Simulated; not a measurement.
# Ca2Al4, PBE: a self-consistent calculation at fixed positions

Program: an electronic-structure code (development build), plane waves with its own PAW datasets. The cell is disordered. It was generated, and needn't be a real material.

## Input

Lengths are in Å, energies in eV and positions fractional. Keys for the starting density, mixing and convergence are left out.

```yaml
crystal:
  lattice:
    - [4.74155, -1.057831, 0.317175]
    - [0.203484, 4.383098, -0.627818]
    - [0.116672, 1.172632, 6.296945]
  atoms:
    - { symbol: Ca, position: [0.750931, 0.898996, 0.16696] }
    - { symbol: Ca, position: [0.332525, 0.328582, 0.968353] }
    - { symbol: Al, position: [0.491587, 0.88031, 0.682744] }
    - { symbol: Al, position: [0.90288, 0.604097, 0.763988] }
    - { symbol: Al, position: [0.001718, 0.135036, 0.562262] }
    - { symbol: Al, position: [0.199883, 0.66419, 0.376025] }
kpoints:
  mp_grid: { grid: [4, 4, 3], shift: [0.5, 0.5, 0.5] }
magnetization:
  spin_polarized: false
scf:
  occupations: { method: fermi_dirac }
  lower_state_search: "off"
hamiltonian:
  pseudopotentials: { kind: paw }
  xc: pbe
basis:
  ecutwfc: 420
```

## Result

- Free energy: -5782.7248 eV per cell, -963.7875 eV per atom (its zero depends on the PAW datasets)
- Energy extrapolated to zero smearing: -5782.6661 eV per cell
- Valence electrons: 32
- k-points at the start of the run: 24
- Spin: not polarised

Electrons near each atom are the smooth valence density's integral over a sphere (radii in Å: Ca 1.40, Al 1.40). The spheres may overlap, only waves up to 11 Å⁻¹ are summed, and the values aren't ionic charges.

| Atom | Electrons |
|---|---|
| Ca 1 | 8.54 |
| Ca 2 | 8.59 |
| Al 3 | 2.16 |
| Al 4 | 2.16 |
| Al 5 | 2.19 |
| Al 6 | 2.12 |

Long-wave Fourier components of the smooth valence density, as the integral over the cell of the density times exp(-iG·r), in electrons:

| h k l | d, Å | Re | Im |
|---|---|---|---|
| 0 0 1 | 6.392 | 8.32 | -2.24 |
| 1 0 0 | 4.783 | -1.95 | 0.26 |
| 0 1 0 | 4.355 | 2.45 | 0.01 |
| 1 0 1 | 3.926 | 1.61 | -2.26 |
| 1 0 -1 | 3.740 | -9.39 | -0.90 |
| 0 1 1 | 3.688 | 3.09 | -8.43 |
| 1 -1 0 | 3.558 | 8.87 | 5.62 |
| 0 1 -1 | 3.517 | -5.09 | 0.91 |
| 0 0 2 | 3.196 | 1.90 | -2.76 |
| 1 -1 -1 | 3.114 | 3.33 | 3.32 |
| 1 -1 1 | 3.103 | 11.6 | -0.38 |
| 1 1 0 | 2.964 | -6.37 | 8.79 |
| 1 1 1 | 2.759 | -1.37 | 8.01 |
| 1 0 2 | 2.722 | 4.08 | -7.78 |

This state isn't known to be the ground state.
